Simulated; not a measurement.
# F6Br2, r2SCAN: a self-consistent calculation at fixed positions

Program: an electronic-structure code (development build), plane waves with its own PAW datasets. The cell is strained, with displaced atoms. It was generated, and needn't be a real material.

## Input

Lengths are in Å, energies in eV and positions fractional. Keys for the starting density, mixing and convergence are left out.

```yaml
crystal:
  lattice:
    - [2.550558, 3.418678, -0.036093]
    - [2.651782, -3.492327, 0.079468]
    - [-0.054057, 0.104788, -7.008897]
  atoms:
    - { symbol: F, position: [0.114276, 0.874901, 0.028737] }
    - { symbol: F, position: [0.870308, 0.116197, 0.522114] }
    - { symbol: F, position: [0.563076, 0.433362, 0.787172] }
    - { symbol: F, position: [0.429666, 0.534523, 0.281484] }
    - { symbol: F, position: [0.242507, 0.759189, 0.695752] }
    - { symbol: F, position: [0.754321, 0.24339, 0.191308] }
    - { symbol: Br, position: [0.336326, 0.655131, 0.927116] }
    - { symbol: Br, position: [0.65352, 0.346203, 0.436599] }
kpoints:
  mp_grid: { grid: [5, 4, 3], shift: [0.5, 0.0, 0.5] }
magnetization:
  spin_polarized: false
scf:
  occupations: { method: gaussian, width: 0.0595 }
  lower_state_search: "off"
hamiltonian:
  pseudopotentials: { kind: paw }
  xc: r2scan
basis:
  ecutwfc: 500
```

## Result

- Free energy: -10433.1092 eV per cell, -1304.1387 eV per atom (its zero depends on the PAW datasets)
- Energy extrapolated to zero smearing: -10433.1092 eV per cell
- Valence electrons: 56
- k-points at the start of the run: 31
- Spin: not polarised

Electrons near each atom are the smooth valence density's integral over a sphere (radii in Å: F 0.96, Br 1.40). The spheres may overlap, only waves up to 11 Å⁻¹ are summed, and the values aren't ionic charges.

| Atom | Electrons |
|---|---|
| F 1 | 6.81 |
| F 2 | 6.80 |
| F 3 | 6.76 |
| F 4 | 6.75 |
| F 5 | 6.69 |
| F 6 | 6.66 |
| Br 7 | 7.44 |
| Br 8 | 7.22 |

Long-wave Fourier components of the smooth valence density, as its integral over the cell times exp(-iG·r), in electrons:

| h k l | d, Å | Re | Im |
|---|---|---|---|
| 0 0 1 | 7.005 | 0.24 | 0.01 |
| 0 1 0 | 4.212 | -6.68 | -0.95 |
| 1 0 0 | 4.099 | -6.20 | 0.05 |
| 0 1 -1 | 3.661 | 8.10 | 7.95 |
| 0 1 1 | 3.561 | -8.59 | 8.27 |
| 1 0 1 | 3.548 | 7.52 | -8.09 |
| 1 0 -1 | 3.528 | -6.84 | -7.62 |
| 0 0 2 | 3.503 | -3.99 | -1.37 |
| 1 -1 0 | 3.453 | -4.72 | -0.96 |
| 1 -1 1 | 3.137 | 4.26 | -8.18 |
| 1 -1 -1 | 3.060 | -4.38 | -6.58 |
| 0 1 -2 | 2.736 | 13.4 | 9.19 |
| 1 0 2 | 2.671 | 13.8 | -7.09 |
| 1 0 -2 | 2.654 | 13.3 | 8.95 |

This state isn't known to be the ground state.
